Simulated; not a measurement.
# NiAl17N18, PBE: a self-consistent calculation at fixed positions

Program: an electronic-structure code (development build), plane waves with its own PAW datasets. The cell is a crystal's, with a point defect. It was generated, and needn't be a real material.

## Input

Lengths are in Å, energies in eV and positions fractional. Keys for the starting density, mixing and convergence are left out.

```yaml
crystal:
  lattice:
    - [9.40594994, 0.0, 0.0]
    - [-4.70297497, 8.1457916, 0.0]
    - [0.0, 0.0, 5.06353639]
  atoms:
    - { symbol: Ni, position: [0.111111111, 0.888888889, 0.0], spin: 3.0 }
    - { symbol: Al, position: [0.111111111, 0.222222222, 0.0] }
    - { symbol: Al, position: [0.111111111, 0.555555556, 0.0] }
    - { symbol: Al, position: [0.444444444, 0.888888889, 0.0] }
    - { symbol: Al, position: [0.444444444, 0.222222222, 0.0] }
    - { symbol: Al, position: [0.444444444, 0.555555556, 0.0] }
    - { symbol: Al, position: [0.777777778, 0.888888889, 0.0] }
    - { symbol: Al, position: [0.777777778, 0.222222222, 0.0] }
    - { symbol: Al, position: [0.777777778, 0.555555556, 0.0] }
    - { symbol: Al, position: [0.222222222, 0.777777778, 0.5] }
    - { symbol: Al, position: [0.222222222, 0.111111111, 0.5] }
    - { symbol: Al, position: [0.222222222, 0.444444444, 0.5] }
    - { symbol: Al, position: [0.555555556, 0.777777778, 0.5] }
    - { symbol: Al, position: [0.555555556, 0.111111111, 0.5] }
    - { symbol: Al, position: [0.555555556, 0.444444444, 0.5] }
    - { symbol: Al, position: [0.888888889, 0.777777778, 0.5] }
    - { symbol: Al, position: [0.888888889, 0.111111111, 0.5] }
    - { symbol: Al, position: [0.888888889, 0.444444444, 0.5] }
    - { symbol: "N", position: [0.111111111, 0.888888889, 0.379] }
    - { symbol: "N", position: [0.111111111, 0.222222222, 0.379] }
    - { symbol: "N", position: [0.111111111, 0.555555556, 0.379] }
    - { symbol: "N", position: [0.444444444, 0.888888889, 0.379] }
    - { symbol: "N", position: [0.444444444, 0.222222222, 0.379] }
    - { symbol: "N", position: [0.444444444, 0.555555556, 0.379] }
    - { symbol: "N", position: [0.777777778, 0.888888889, 0.379] }
    - { symbol: "N", position: [0.777777778, 0.222222222, 0.379] }
    - { symbol: "N", position: [0.777777778, 0.555555556, 0.379] }
    - { symbol: "N", position: [0.222222222, 0.777777778, 0.879] }
    - { symbol: "N", position: [0.222222222, 0.111111111, 0.879] }
    - { symbol: "N", position: [0.222222222, 0.444444444, 0.879] }
    - { symbol: "N", position: [0.555555556, 0.777777778, 0.879] }
    - { symbol: "N", position: [0.555555556, 0.111111111, 0.879] }
    - { symbol: "N", position: [0.555555556, 0.444444444, 0.879] }
    - { symbol: "N", position: [0.888888889, 0.777777778, 0.879] }
    - { symbol: "N", position: [0.888888889, 0.111111111, 0.879] }
    - { symbol: "N", position: [0.888888889, 0.444444444, 0.879] }
kpoints:
  mp_grid: { grid: [3, 3, 4], shift: [0.0, 0.0, 0.0] }
magnetization:
  spin_polarized: true
scf:
  occupations: { method: fermi_dirac }
hamiltonian:
  pseudopotentials: { kind: paw }
  xc: pbe
basis:
  ecutwfc: 420
```

## Result

- Free energy: -21933.5692 eV per cell, -609.2658 eV per atom (its zero depends on the PAW datasets)
- Energy extrapolated to zero smearing: -21933.5632 eV per cell
- Valence electrons: 159
- k-points at the start of the run: 10
- Spin: collinear
- Total spin moment of the cell: about 3.0 μB

Electrons near each atom are the smooth valence density's integral over a sphere (radii in Å: Ni 1.38, Al 1.40, N 1.02). The spheres may overlap, only waves up to 11 Å⁻¹ are summed, and the values aren't ionic charges. The spin moments are the program's own, from other spheres that don't overlap.

| Atom | Electrons | Spin moment, μB |
|---|---|---|
| Ni 1 | 18.27 | 1.59 |
| Al 2 | 3.29 | 0.00 |
| Al 3 | 3.29 | 0.00 |
| Al 4 | 3.29 | 0.00 |
| Al 5 | 3.29 | 0.00 |
| Al 6 | 3.28 | 0.00 |
| Al 7 | 3.29 | 0.00 |
| Al 8 | 3.28 | 0.00 |
| Al 9 | 3.29 | 0.00 |
| Al 10 | 3.29 | 0.00 |
| Al 11 | 3.29 | 0.00 |
| Al 12 | 3.30 | 0.00 |
| Al 13 | 3.30 | 0.00 |
| Al 14 | 3.29 | 0.00 |
| Al 15 | 3.30 | 0.00 |
| Al 16 | 3.29 | 0.00 |
| Al 17 | 3.29 | 0.00 |
| Al 18 | 3.29 | 0.00 |
| N 19 | 5.08 | 0.18 |
| N 20 | 5.14 | 0.01 |
| N 21 | 5.14 | 0.01 |
| N 22 | 5.14 | 0.01 |
| N 23 | 5.14 | 0.01 |
| N 24 | 5.14 | 0.00 |
| N 25 | 5.14 | 0.01 |
| N 26 | 5.14 | 0.00 |
| N 27 | 5.14 | 0.01 |
| N 28 | 5.08 | 0.18 |
| N 29 | 5.08 | 0.18 |
| N 30 | 5.14 | 0.02 |
| N 31 | 5.14 | 0.02 |
| N 32 | 5.14 | 0.00 |
| N 33 | 5.14 | 0.02 |
| N 34 | 5.08 | 0.18 |
| N 35 | 5.14 | 0.00 |
| N 36 | 5.14 | 0.00 |

Long-wave Fourier components of the smooth valence density, as its integral over the cell times exp(-iG·r), in electrons:

| h k l | d, Å | Re | Im |
|---|---|---|---|
| 0 1 0 | 8.146 | 11.3 | 9.48 |
| 1 0 0 | 8.146 | 11.3 | -9.48 |
| 1 -1 0 | 8.146 | 2.55 | -14.5 |
| 0 0 1 | 5.064 | 14.3 | -0.04 |
| 1 1 0 | 4.703 | 14.2 | 0.00 |
| 1 -2 0 | 4.703 | -7.11 | -12.3 |
| 2 -1 0 | 4.703 | -7.11 | -12.3 |
| 0 1 1 | 4.300 | 10.8 | 9.02 |
| 0 1 -1 | 4.300 | 10.7 | 9.02 |
| 1 0 1 | 4.300 | 10.7 | -9.02 |
| 1 0 -1 | 4.300 | 10.8 | -9.02 |
| 1 -1 1 | 4.300 | 2.42 | -13.8 |
| 1 -1 -1 | 4.300 | 2.44 | -13.8 |
| 0 2 0 | 4.073 | 2.46 | 13.7 |

This state isn't known to be the ground state.
